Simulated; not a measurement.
# Au4Tm2In2, a composed functional: a self-consistent calculation at fixed positions

Program: an electronic-structure code (development build), plane waves with its own PAW datasets. The cell is strained, with displaced atoms. It was generated, and needn't be a real material.

## Input

Lengths are in Å, energies in eV and positions fractional. Keys for the starting density, mixing and convergence are left out.

```yaml
crystal:
  lattice:
    - [-3.50651, -0.01732, 3.469605]
    - [3.495483, -0.005352, 3.458577]
    - [0.011968, 7.035924, -0.022671]
  atoms:
    - { symbol: Au, position: [0.96639, 0.533728, 0.23293] }
    - { symbol: Au, position: [0.53385, 0.969143, 0.749666] }
    - { symbol: Au, position: [0.041446, 0.456697, 0.759364] }
    - { symbol: Au, position: [0.504344, 0.992476, 0.231793] }
    - { symbol: Tm, position: [0.996201, 0.006598, 0.491868] }
    - { symbol: Tm, position: [0.517114, 0.49065, 0.992309] }
    - { symbol: In, position: [0.042614, 0.956816, 0.977369] }
    - { symbol: In, position: [0.467699, 0.495296, 0.512846] }
kpoints:
  mp_grid: { grid: [4, 4, 3], shift: [0.5, 0.0, 0.0] }
magnetization:
  spin_polarized: false
scf:
  occupations: { method: fermi_dirac }
  lower_state_search: standard
hamiltonian:
  pseudopotentials: { kind: paw }
  xc: { exchange: r2scan, correlation: pbesol }
basis:
  ecutwfc: 500
```

## Result

- Free energy: -89823.0694 eV per cell, -11227.8837 eV per atom (its zero depends on the PAW datasets)
- Energy extrapolated to zero smearing: -89822.7324 eV per cell
- Valence electrons: 148
- k-points at the start of the run: 24
- Spin: not polarised

Electrons near each atom are the smooth valence density's integral over a sphere (radii in Å: Au 1.40, Tm 1.40, In 1.40). The spheres may overlap, only waves up to 11 Å⁻¹ are summed, and the values aren't ionic charges.

| Atom | Electrons |
|---|---|
| Au 1 | 17.92 |
| Au 2 | 17.94 |
| Au 3 | 17.97 |
| Au 4 | 17.88 |
| Tm 5 | 20.86 |
| Tm 6 | 20.94 |
| In 7 | 11.48 |
| In 8 | 11.43 |

Long-wave Fourier components of the smooth valence density, as the integral over the cell of the density times exp(-iG·r), in electrons:

| h k l | d, Å | Re | Im |
|---|---|---|---|
| 0 0 1 | 7.036 | 4.74 | 2.69 |
| 1 0 0 | 4.933 | -0.60 | 0.76 |
| 0 1 0 | 4.917 | 0.25 | 3.37 |
| 1 0 -1 | 4.052 | -21.9 | 2.22 |
| 0 1 -1 | 4.035 | -23.2 | 3.91 |
| 0 1 1 | 4.026 | -14.2 | 1.34 |
| 1 0 1 | 4.026 | -12.9 | -0.06 |
| 0 0 2 | 3.518 | -1.75 | 0.08 |
| 1 -1 0 | 3.501 | 0.70 | 2.92 |
| 1 1 0 | 3.464 | -2.03 | 0.69 |
| 1 -1 -1 | 3.139 | 10.2 | -12.2 |
| 1 -1 1 | 3.130 | -18.9 | -6.13 |
| 1 1 -1 | 3.116 | -2.77 | -3.88 |
| 1 1 1 | 3.100 | -3.66 | -0.76 |

This state isn't known to be the ground state. Spin polarisation was switched off, and a magnetic state may lie much lower.
